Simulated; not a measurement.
# In2N2, PBE: a self-consistent calculation at fixed positions

Program: an electronic-structure code (development build), plane waves with its own PAW datasets. The cell is strained, with displaced atoms. It was generated, and needn't be a real material.

## Input

Lengths are in Å, energies in eV and positions fractional. Keys for the starting density, mixing and convergence are left out.

```yaml
crystal:
  lattice:
    - [-2.201255, 4.477671, 2.24549]
    - [2.248657, 0.041504, 2.209884]
    - [2.271575, 2.264703, 0.018586]
  atoms:
    - { symbol: In, position: [0.252404, 0.722505, 0.52205] }
    - { symbol: In, position: [0.74997, 0.245125, 0.503526] }
    - { symbol: "N", position: [0.986067, 0.995707, 0.022398] }
    - { symbol: "N", position: [0.500618, 0.495186, 0.989287] }
kpoints:
  mp_grid: { grid: [4, 7, 7], shift: [0.5, 0.5, 0.0] }
magnetization:
  spin_polarized: false
scf:
  occupations: { method: gaussian, width: 0.1592 }
  lower_state_search: "off"
hamiltonian:
  pseudopotentials: { kind: paw }
  xc: pbe
basis:
  ecutwfc: 420
```

## Result

- Free energy: -11961.5362 eV per cell, -2990.3841 eV per atom (its zero depends on the PAW datasets)
- Energy extrapolated to zero smearing: -11961.5362 eV per cell
- Valence electrons: 36
- k-points at the start of the run: 98
- Spin: not polarised

Electrons near each atom are the smooth valence density's integral over a sphere (radii in Å: In 1.40, N 1.02). The spheres may overlap, only waves up to 11 Å⁻¹ are summed, and the values aren't ionic charges.

| Atom | Electrons |
|---|---|
| In 1 | 11.84 |
| In 2 | 11.94 |
| N 3 | 5.00 |
| N 4 | 5.01 |

Long-wave Fourier components of the smooth valence density, as the integral over the cell of the density times exp(-iG·r), in electrons:

| h k l | d, Å | Re | Im |
|---|---|---|---|
| 1 0 0 | 5.149 | -0.17 | 0.42 |
| 0 1 1 | 2.726 | 0.17 | -0.67 |
| 1 0 1 | 2.703 | 0.90 | -0.46 |
| 0 1 0 | 2.655 | -0.95 | -0.11 |
| 1 1 1 | 2.610 | -7.10 | 0.02 |
| 0 0 1 | 2.581 | -7.00 | 0.83 |
| 2 0 0 | 2.574 | -7.06 | 0.70 |
| 1 -1 0 | 2.547 | -6.85 | 1.48 |
| 1 -1 -1 | 2.248 | 16.3 | -0.07 |
| 2 0 1 | 2.241 | 16.2 | -0.82 |
| 1 1 0 | 2.209 | 15.9 | 1.38 |
| 2 1 1 | 2.066 | 0.03 | -0.07 |
| 1 0 -1 | 2.047 | -0.55 | 0.61 |
| 2 -1 0 | 2.033 | 0.82 | 0.30 |

This state isn't known to be the ground state.
